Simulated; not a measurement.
# Tl6I2O, PBE: a self-consistent calculation at fixed positions

Program: an electronic-structure code (development build), plane waves with its own PAW datasets. The cell is a crystal's, with a point defect. It was generated, and needn't be a real material.

## Input

Lengths are in Å, energies in eV and positions fractional. Keys for the starting density, mixing and convergence are left out.

```yaml
crystal:
  lattice:
    - [3.699867, 6.309312, 0.063537]
    - [-3.624897, 6.266028, 0.218988]
    - [-0.138337, 0.145158, 6.395921]
  atoms:
    - { symbol: Tl, position: [0.1806, 0.117524, 0.285889] }
    - { symbol: Tl, position: [0.82449, 0.312279, 0.741649] }
    - { symbol: Tl, position: [0.696207, 0.170089, 0.234367] }
    - { symbol: Tl, position: [0.844089, 0.846132, 0.771423] }
    - { symbol: Tl, position: [0.122558, 0.694072, 0.215638] }
    - { symbol: Tl, position: [0.306549, 0.83407, 0.729471] }
    - { symbol: I, position: [0.657844, 0.661203, 0.241119] }
    - { symbol: I, position: [0.343644, 0.310669, 0.727663] }
    - { symbol: O, position: [0.981752, 0.03448, 0.97985] }
kpoints:
  mp_grid: { grid: [3, 3, 3], shift: [0.5, 0.5, 0.0] }
magnetization:
  spin_polarized: false
scf:
  occupations: { method: fermi_dirac, width: 0.0305 }
  lower_state_search: "off"
hamiltonian:
  pseudopotentials: { kind: paw }
  xc: pbe
basis:
  ecutwfc: 420
```

## Result

- Free energy: -84258.8211 eV per cell, -9362.0912 eV per atom (its zero depends on the PAW datasets)
- Energy extrapolated to zero smearing: -84258.8200 eV per cell
- Valence electrons: 118
- k-points at the start of the run: 14
- Spin: not polarised

Electrons near each atom are the smooth valence density's integral over a sphere (radii in Å: Tl 1.40, I 1.40, O 0.95). The spheres may overlap, only waves up to 11 Å⁻¹ are summed, and the values aren't ionic charges.

| Atom | Electrons |
|---|---|
| Tl 1 | 11.18 |
| Tl 2 | 11.24 |
| Tl 3 | 11.20 |
| Tl 4 | 11.19 |
| Tl 5 | 11.19 |
| Tl 6 | 11.17 |
| I 7 | 15.05 |
| I 8 | 15.05 |
| O 9 | 5.54 |

Long-wave Fourier components of the smooth valence density, as its integral over the cell times exp(-iG·r), in electrons:

| h k l | d, Å | Re | Im |
|---|---|---|---|
| 0 0 1 | 6.387 | 4.79 | 0.99 |
| 1 0 0 | 6.361 | 5.36 | 2.11 |
| 0 1 0 | 6.288 | 9.28 | -0.74 |
| 1 1 0 | 6.282 | 9.57 | -0.66 |
| 0 1 1 | 4.621 | 14.6 | 5.28 |
| 1 1 1 | 4.584 | -3.82 | 4.58 |
| 1 0 -1 | 4.540 | -1.38 | 6.45 |
| 1 0 1 | 4.475 | 15.4 | 5.27 |
| 1 1 -1 | 4.380 | 16.5 | 4.08 |
| 0 1 -1 | 4.352 | -6.49 | 3.07 |
| 1 -1 0 | 3.660 | 12.0 | -6.73 |
| 2 1 0 | 3.656 | 12.5 | 8.12 |
| 1 2 0 | 3.615 | 12.9 | -2.40 |
| 1 -1 -1 | 3.236 | 4.11 | 1.99 |

This state isn't known to be the ground state.
